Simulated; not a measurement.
# Fe3GeO, HSE06: a self-consistent calculation at fixed positions

Program: an electronic-structure code (development build), plane waves with its own PAW datasets. The cell is a known structure type with other elements put in, at an estimated volume. It was generated, and needn't be a real material.

## Input

Lengths are in Å, energies in eV and positions fractional. Keys for the starting density, mixing and convergence are left out.

```yaml
crystal:
  lattice:
    - [4.028224, 0.0, 0.0]
    - [0.0, 4.028224, 0.0]
    - [0.0, 0.0, 4.028224]
  symmetry: { detect: false, time_reversal: true }
  atoms:
    - { symbol: Fe, position: [0.5, 0.0, 0.0], spin: 4.0 }
    - { symbol: Fe, position: [0.0, 0.5, 0.0], spin: 4.0 }
    - { symbol: Fe, position: [0.0, 0.0, 0.5], spin: 4.0 }
    - { symbol: Ge, position: [0.5, 0.5, 0.5] }
    - { symbol: O, position: [0.0, 0.0, 0.0] }
kpoints:
  mp_grid: { grid: [3, 3, 3], shift: [0, 0, 0] }
magnetization:
  spin_polarized: true
scf:
  occupations: { method: gaussian, width: 0.0134 }
hamiltonian:
  pseudopotentials: { kind: paw }
  xc: hse06
basis:
  ecutwfc: 420
```

## Result

The hybrid ran on the mesh above. Its free energy and density were then corrected to a 5×5×5 mesh, by adding the change that a PBE run showed between the two meshes.

- Free energy: -18299.1026 eV per cell, -3659.8205 eV per atom (its zero depends on the PAW datasets)
- Valence electrons: 68
- k-points at the start of the run: 14
- Spin: collinear
- Total spin moment of the cell: about 9.2 μB

Electrons near each atom are the smooth valence density's integral over a sphere (radii in Å: Fe 1.40, Ge 1.40, O 0.95). The spheres may overlap, only waves up to 11 Å⁻¹ are summed, and the values aren't ionic charges. The spin moments are the program's own, from other spheres that don't overlap.

| Atom | Electrons | Spin moment, μB |
|---|---|---|
| Fe 1 | 15.52 | 3.12 |
| Fe 2 | 15.50 | 3.16 |
| Fe 3 | 15.51 | 3.14 |
| Ge 4 | 12.85 | -0.09 |
| O 5 | 5.86 | 0.30 |

Long-wave Fourier components of the smooth valence density, as its integral over the cell times exp(-iG·r), in electrons:

| h k l | d, Å | Re | Im |
|---|---|---|---|
| 0 0 1 | 4.028 | 6.86 | 0.00 |
| 0 1 0 | 4.028 | 6.86 | 0.00 |
| 1 0 0 | 4.028 | 6.84 | 0.00 |
| 0 1 1 | 2.848 | 2.54 | 0.00 |
| 0 1 -1 | 2.848 | 2.55 | 0.00 |
| 1 0 1 | 2.848 | 2.52 | 0.00 |
| 1 0 -1 | 2.848 | 2.52 | 0.00 |
| 1 1 0 | 2.848 | 2.55 | 0.00 |
| 1 -1 0 | 2.848 | 2.52 | 0.00 |
| 1 1 1 | 2.326 | -33.3 | 0.00 |
| 1 1 -1 | 2.326 | -33.3 | 0.00 |
| 1 -1 1 | 2.326 | -33.3 | 0.00 |
| 1 -1 -1 | 2.326 | -33.3 | 0.00 |
| 0 0 2 | 2.014 | 35.9 | 0.00 |

This state isn't known to be the ground state. A hybrid can settle in a wrong state on a partly filled d or f shell, so these values are doubtful.
